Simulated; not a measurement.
# Fe5Gd, r2SCAN +U: a self-consistent calculation at fixed positions

Program: an electronic-structure code (development build), plane waves with its own PAW datasets. The cell is a known structure type with other elements put in, at an estimated volume. It was generated, and needn't be a real material.

## Input

Lengths are in Å, energies in eV and positions fractional. Keys for the starting density, mixing and convergence are left out.

```yaml
crystal:
  lattice:
    - [2.5051, 4.338955, 0.0]
    - [-2.5051, 4.338955, 0.0]
    - [0.0, 0.0, 4.192208]
  atoms:
    - { symbol: Fe, position: [0.3333, 0.3334, 0.0] }
    - { symbol: Fe, position: [0.6666, 0.6667, 0.0] }
    - { symbol: Fe, position: [0.5, 0.5, 0.5] }
    - { symbol: Fe, position: [0.5, 0.0, 0.5] }
    - { symbol: Fe, position: [0.0, 0.5, 0.5] }
    - { symbol: Gd, position: [0.0, 0.0, 0.0] }
kpoints:
  mp_grid: { grid: [4, 4, 4], shift: [0.0, 0.0, 0.0] }
magnetization:
  spin_polarized: false
scf:
  occupations: { method: cold, width: 0.0931 }
hamiltonian:
  pseudopotentials: { kind: paw }
  xc: r2scan
  hubbard:
    projectors: all-electron-ortho-atomic
    sites: [{ species: Gd, l: f, u: 5.51, j: 0.41 }]
basis:
  ecutwfc: 500
```

## Result

- Free energy: -31760.9891 eV per cell, -5293.4982 eV per atom (its zero depends on the PAW datasets)
- Energy extrapolated to zero smearing: -31760.9911 eV per cell
- Valence electrons: 98
- k-points at the start of the run: 36 (the crystal's symmetry wasn't imposed)
- Spin: not polarised

Electrons near each atom are the smooth valence density's integral over a sphere (radii in Å: Fe 1.40, Gd 1.40). The spheres may overlap, only waves up to 11 Å⁻¹ are summed, and the values aren't ionic charges.

| Atom | Electrons |
|---|---|
| Fe 1 | 15.74 |
| Fe 2 | 15.74 |
| Fe 3 | 15.81 |
| Fe 4 | 15.81 |
| Fe 5 | 15.81 |
| Gd 6 | 15.97 |

Eigenvalues of the Hubbard occupation matrices (for one spin):

- Gd 6 4f: 0.00 0.00 0.00 0.89 0.97 0.98 0.98

Long-wave Fourier components of the smooth valence density, as its integral over the cell times exp(-iG·r), in electrons:

| h k l | d, Å | Re | Im |
|---|---|---|---|
| 0 1 0 | 4.339 | -13.4 | 0.00 |
| 1 0 0 | 4.339 | -13.4 | 0.00 |
| 1 1 0 | 4.339 | -13.4 | 0.00 |
| 0 1 1 | 3.015 | 10.6 | 0.00 |
| 0 1 -1 | 3.015 | 10.6 | 0.00 |
| 1 0 1 | 3.015 | 10.6 | 0.00 |
| 1 0 -1 | 3.015 | 10.6 | 0.00 |
| 1 1 1 | 3.015 | 10.6 | 0.00 |
| 1 1 -1 | 3.015 | 10.6 | 0.00 |
| 1 -1 0 | 2.505 | 19.0 | 0.01 |
| 2 1 0 | 2.505 | 19.0 | 0.01 |
| 1 2 0 | 2.505 | 19.0 | -0.01 |
| 0 2 0 | 2.170 | 25.5 | 0.01 |
| 2 0 0 | 2.170 | 25.5 | -0.01 |

This state isn't known to be the ground state.
